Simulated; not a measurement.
# CuO6TeBa2, PBE: a self-consistent calculation at fixed positions

Program: an electronic-structure code (development build), plane waves with its own PAW datasets. The cell is strained, with displaced atoms. It was generated, and needn't be a real material.

## Input

Lengths are in Å, energies in eV and positions fractional. Keys for the starting density, mixing and convergence are left out.

```yaml
crystal:
  lattice:
    - [0.006001, 5.593145, -0.001495]
    - [5.554788, 0.006001, -0.001634]
    - [2.781658, 2.800728, -4.299278]
  atoms:
    - { symbol: Cu, position: [0.999001, 0.989011, 0.992815], spin: 1.0 }
    - { symbol: O, position: [0.22869, 0.251035, 0.021467] }
    - { symbol: O, position: [0.257792, 0.767588, 0.011189] }
    - { symbol: O, position: [0.715313, 0.737286, 0.011404] }
    - { symbol: O, position: [0.728019, 0.263797, 0.984797] }
    - { symbol: Te, position: [0.491996, 0.501216, 0.991832] }
    - { symbol: O, position: [0.237609, 0.305042, 0.413088] }
    - { symbol: O, position: [0.718925, 0.741438, 0.568965] }
    - { symbol: Ba, position: [0.770056, 0.22914, 0.508438] }
    - { symbol: Ba, position: [0.241373, 0.724897, 0.527523] }
kpoints:
  mp_grid: { grid: [4, 4, 4], shift: [0.0, 0.0, 0.5] }
magnetization:
  spin_polarized: true
scf:
  occupations: { method: fermi_dirac, width: 0.1335 }
hamiltonian:
  pseudopotentials: { kind: paw }
  xc: pbe
basis:
  ecutwfc: 420
```

## Result

- Free energy: -28909.8912 eV per cell, -2890.9891 eV per atom (its zero depends on the PAW datasets)
- Energy extrapolated to zero smearing: -28909.8305 eV per cell
- Valence electrons: 91
- k-points at the start of the run: 32
- Spin: collinear
- Total spin moment of the cell: about 0.8 μB

Electrons near each atom are the smooth valence density's integral over a sphere (radii in Å: Cu 1.40, O 0.95, Te 1.40, Ba 1.40). The spheres may overlap, only waves up to 11 Å⁻¹ are summed, and the values aren't ionic charges. The spin moments are the program's own, from other spheres that don't overlap.

| Atom | Electrons | Spin moment, μB |
|---|---|---|
| Cu 1 | 18.60 | 0.47 |
| O 2 | 5.76 | 0.05 |
| O 3 | 5.73 | 0.08 |
| O 4 | 5.77 | 0.05 |
| O 5 | 5.78 | 0.03 |
| Te 6 | 15.91 | 0.01 |
| O 7 | 5.83 | 0.04 |
| O 8 | 5.81 | 0.02 |
| Ba 9 | 7.48 | 0.00 |
| Ba 10 | 7.41 | 0.00 |

Long-wave Fourier components of the smooth valence density, as its integral over the cell times exp(-iG·r), in electrons:

| h k l | d, Å | Re | Im |
|---|---|---|---|
| 1 0 1 | 4.689 | -2.97 | -1.39 |
| 1 0 0 | 4.687 | 3.56 | -0.73 |
| 0 1 1 | 4.667 | 1.00 | 1.64 |
| 0 1 0 | 4.664 | 1.87 | 1.48 |
| 0 0 1 | 4.298 | 28.4 | 1.12 |
| 1 1 1 | 3.946 | 26.4 | 1.93 |
| 1 -1 0 | 3.937 | 26.6 | 4.29 |
| 1 1 2 | 2.908 | 22.4 | 1.91 |
| 1 1 0 | 2.905 | 21.0 | -0.13 |
| 1 -1 -1 | 2.903 | 21.0 | -2.83 |
| 1 -1 1 | 2.903 | 22.7 | -4.58 |
| 2 0 1 | 2.797 | 19.4 | 0.66 |
| 0 2 1 | 2.777 | 19.5 | 3.75 |
| 1 0 2 | 2.551 | 8.62 | 1.62 |

This state isn't known to be the ground state.
